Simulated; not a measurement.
# Br6Lu2, PBE: a self-consistent calculation at fixed positions

Program: an electronic-structure code (development build), plane waves with its own PAW datasets. The cell is a known structure type with other elements put in, at an estimated volume. It was generated, and needn't be a real material.

## Input

Lengths are in Å, energies in eV and positions fractional. Keys for the starting density, mixing and convergence are left out.

```yaml
crystal:
  lattice:
    - [3.365205, 5.828704, 0.0]
    - [-3.365205, 5.828704, 0.0]
    - [0.0, -3.885802, 6.414099]
  atoms:
    - { symbol: Br, position: [0.4123, 0.7457, 0.237] }
    - { symbol: Br, position: [0.079, 0.4123, 0.237] }
    - { symbol: Br, position: [0.7457, 0.079, 0.237] }
    - { symbol: Br, position: [0.5877, 0.2543, 0.763] }
    - { symbol: Br, position: [0.921, 0.5877, 0.763] }
    - { symbol: Br, position: [0.2543, 0.921, 0.763] }
    - { symbol: Lu, position: [0.3333, 0.3333, 0.9999] }
    - { symbol: Lu, position: [0.6667, 0.6667, 0.0001] }
kpoints:
  mp_grid: { grid: [3, 3, 3], shift: [0.0, 0.0, 0.0] }
magnetization:
  spin_polarized: false
scf:
  occupations: { method: tetrahedron }
  lower_state_search: "off"
hamiltonian:
  pseudopotentials: { kind: paw }
  xc: pbe
total_charge: -1
basis:
  ecutwfc: 420
```

## Result

- Free energy: -46170.4685 eV per cell, -5771.3086 eV per atom (its zero depends on the PAW datasets)
- Valence electrons: 93
- k-points at the start of the run: 6
- Spin: not polarised

Electrons near each atom are the smooth valence density's integral over a sphere (radii in Å: Br 1.40, Lu 1.40). The spheres may overlap, only waves up to 11 Å⁻¹ are summed, and the values aren't ionic charges.

| Atom | Electrons |
|---|---|
| Br 1 | 6.20 |
| Br 2 | 6.20 |
| Br 3 | 6.20 |
| Br 4 | 6.20 |
| Br 5 | 6.20 |
| Br 6 | 6.20 |
| Lu 7 | 23.02 |
| Lu 8 | 23.02 |

Long-wave Fourier components of the smooth valence density, as its integral over the cell times exp(-iG·r), in electrons:

| h k l | d, Å | Re | Im |
|---|---|---|---|
| 0 0 1 | 6.414 | 47.8 | 0.00 |
| 0 1 0 | 5.578 | -21.8 | 0.00 |
| 1 1 -1 | 5.578 | -21.8 | 0.00 |
| 1 0 0 | 5.578 | -21.8 | 0.00 |
| 0 1 -1 | 4.985 | -21.2 | 0.00 |
| 1 1 0 | 4.985 | -21.2 | 0.00 |
| 1 0 -1 | 4.985 | -21.2 | 0.00 |
| 0 1 1 | 3.710 | -19.0 | 0.00 |
| 1 0 1 | 3.710 | -19.0 | 0.00 |
| 1 1 -2 | 3.710 | -19.0 | 0.00 |
| 1 2 -1 | 3.365 | 26.1 | 0.00 |
| 1 -1 0 | 3.365 | 26.1 | 0.00 |
| 2 1 -1 | 3.365 | 26.1 | 0.00 |
| 1 1 1 | 3.212 | -17.8 | 0.00 |

This state isn't known to be the ground state.
